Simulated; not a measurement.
# TmNiSb, a composed functional: a self-consistent calculation at fixed positions

Program: an electronic-structure code (development build), plane waves with its own PAW datasets. The cell matches entry 1523481 of the Crystallography Open Database, at 0.994 times its volume per atom.

## Input

Lengths are in Å, energies in eV and positions fractional. Keys for the starting density, mixing and convergence are left out.

```yaml
crystal:
  lattice:
    - [0.0, 3.11417339, 3.11417339]
    - [3.11417339, 0.0, 3.11417339]
    - [3.11417339, 3.11417339, 0.0]
  atoms:
    - { symbol: Tm, position: [0.5, 0.5, 0.5] }
    - { symbol: Ni, position: [0.25, 0.25, 0.25] }
    - { symbol: Sb, position: [0.0, 0.0, 0.0] }
kpoints:
  mp_grid: { grid: [5, 5, 5], shift: [0.0, 0.0, 0.0] }
magnetization:
  spin_polarized: false
scf:
  occupations: { method: cold, width: 0.1631 }
  lower_state_search: "off"
hamiltonian:
  pseudopotentials: { kind: paw }
  xc: { exchange: { rpw86: 0.57, pbe: 0.43 }, correlation: pbesol }
basis:
  ecutwfc: 420
```

## Result

- Free energy: -25348.6924 eV per cell, -8449.5641 eV per atom (its zero depends on the PAW datasets)
- Energy extrapolated to zero smearing: -25348.7222 eV per cell
- Valence electrons: 56
- k-points at the start of the run: 10
- Spin: not polarised

Electrons near each atom are the smooth valence density's integral over a sphere (radii in Å: Tm 1.40, Ni 1.38, Sb 1.40). The spheres may overlap, only waves up to 11 Å⁻¹ are summed, and the values aren't ionic charges.

| Atom | Electrons |
|---|---|
| Tm 1 | 21.03 |
| Ni 2 | 17.80 |
| Sb 3 | 13.30 |

Long-wave Fourier components of the smooth valence density, as its integral over the cell times exp(-iG·r), in electrons:

| h k l | d, Å | Re | Im |
|---|---|---|---|
| 0 0 1 | 3.596 | -7.13 | -14.8 |
| 0 1 0 | 3.596 | -7.13 | -14.8 |
| 1 0 0 | 3.596 | -7.13 | -14.8 |
| 1 1 1 | 3.596 | -7.13 | 14.8 |
| 0 1 1 | 3.114 | 11.4 | 0.00 |
| 1 0 1 | 3.114 | 11.4 | 0.00 |
| 1 1 0 | 3.114 | 11.4 | 0.00 |
| 0 1 -1 | 2.202 | 30.5 | 0.00 |
| 1 0 -1 | 2.202 | 30.5 | 0.00 |
| 1 1 2 | 2.202 | 30.5 | 0.00 |
| 1 -1 0 | 2.202 | 30.5 | 0.00 |
| 1 2 1 | 2.202 | 30.5 | 0.00 |
| 2 1 1 | 2.202 | 30.5 | 0.00 |
| 0 1 2 | 1.878 | -5.50 | 9.86 |

This state isn't known to be the ground state.
